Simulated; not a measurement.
# Os2Y2P2, a composed functional: a self-consistent calculation at fixed positions

Program: an electronic-structure code (development build), plane waves with its own PAW datasets. The cell is a known structure type with other elements put in, at an estimated volume. It was generated, and needn't be a real material.

## Input

Lengths are in Å, energies in eV and positions fractional. Keys for the starting density, mixing and convergence are left out.

```yaml
crystal:
  lattice:
    - [4.182781, 0.0, 0.0]
    - [-2.091391, 3.622398, 0.0]
    - [0.0, 0.0, 7.512263]
  atoms:
    - { symbol: Os, position: [0.3333, 0.6667, 0.25] }
    - { symbol: Os, position: [0.6666, 0.3333, 0.75] }
    - { symbol: "Y", position: [0.0, 0.0, 0.0] }
    - { symbol: "Y", position: [0.0, 0.0, 0.5] }
    - { symbol: P, position: [0.3333, 0.6667, 0.75] }
    - { symbol: P, position: [0.6666, 0.3333, 0.25] }
kpoints:
  mp_grid: { grid: [3, 3, 2], shift: [0, 0, 0] }
magnetization:
  spin_polarized: false
scf:
  occupations: { method: cold, width: 0.0189 }
hamiltonian:
  pseudopotentials: { kind: paw }
  xc:
    exchange: pbe
    correlation: pbe
    exx: { coeff: 0.245, omega: 0.289 }
basis:
  ecutwfc: 420
```

## Result

The hybrid ran on the mesh above. Its free energy and density were then corrected to a 5×5×3 mesh, by adding the change that a PBE run showed between the two meshes.

- Free energy: -31990.1484 eV per cell, -5331.6914 eV per atom (its zero depends on the PAW datasets)
- Valence electrons: 64
- k-points at the start of the run: 8
- Spin: not polarised

Electrons near each atom are the smooth valence density's integral over a sphere (radii in Å: Os 1.40, Y 1.40, P 1.39). The spheres may overlap, only waves up to 11 Å⁻¹ are summed, and the values aren't ionic charges.

| Atom | Electrons |
|---|---|
| Os 1 | 15.05 |
| Os 2 | 15.05 |
| Y 3 | 8.90 |
| Y 4 | 8.90 |
| P 5 | 4.88 |
| P 6 | 4.88 |

Long-wave Fourier components of the smooth valence density, as its integral over the cell times exp(-iG·r), in electrons:

| h k l | d, Å | Re | Im |
|---|---|---|---|
| 0 0 2 | 3.756 | -14.2 | 0.00 |
| 0 1 0 | 3.622 | -0.58 | 0.00 |
| 1 0 0 | 3.622 | -0.59 | 0.00 |
| 1 -1 0 | 3.622 | -0.59 | 0.00 |
| 0 1 1 | 3.263 | 13.6 | 0.00 |
| 0 1 -1 | 3.263 | -13.6 | 0.00 |
| 1 0 1 | 3.263 | -13.6 | 0.00 |
| 1 0 -1 | 3.263 | 13.6 | 0.00 |
| 1 -1 1 | 3.263 | 13.6 | 0.00 |
| 1 -1 -1 | 3.263 | -13.6 | 0.00 |
| 0 1 2 | 2.607 | 17.7 | 0.00 |
| 0 1 -2 | 2.607 | 17.7 | 0.00 |
| 1 0 2 | 2.607 | 17.7 | 0.00 |
| 1 0 -2 | 2.607 | 17.7 | 0.00 |

This state isn't known to be the ground state.
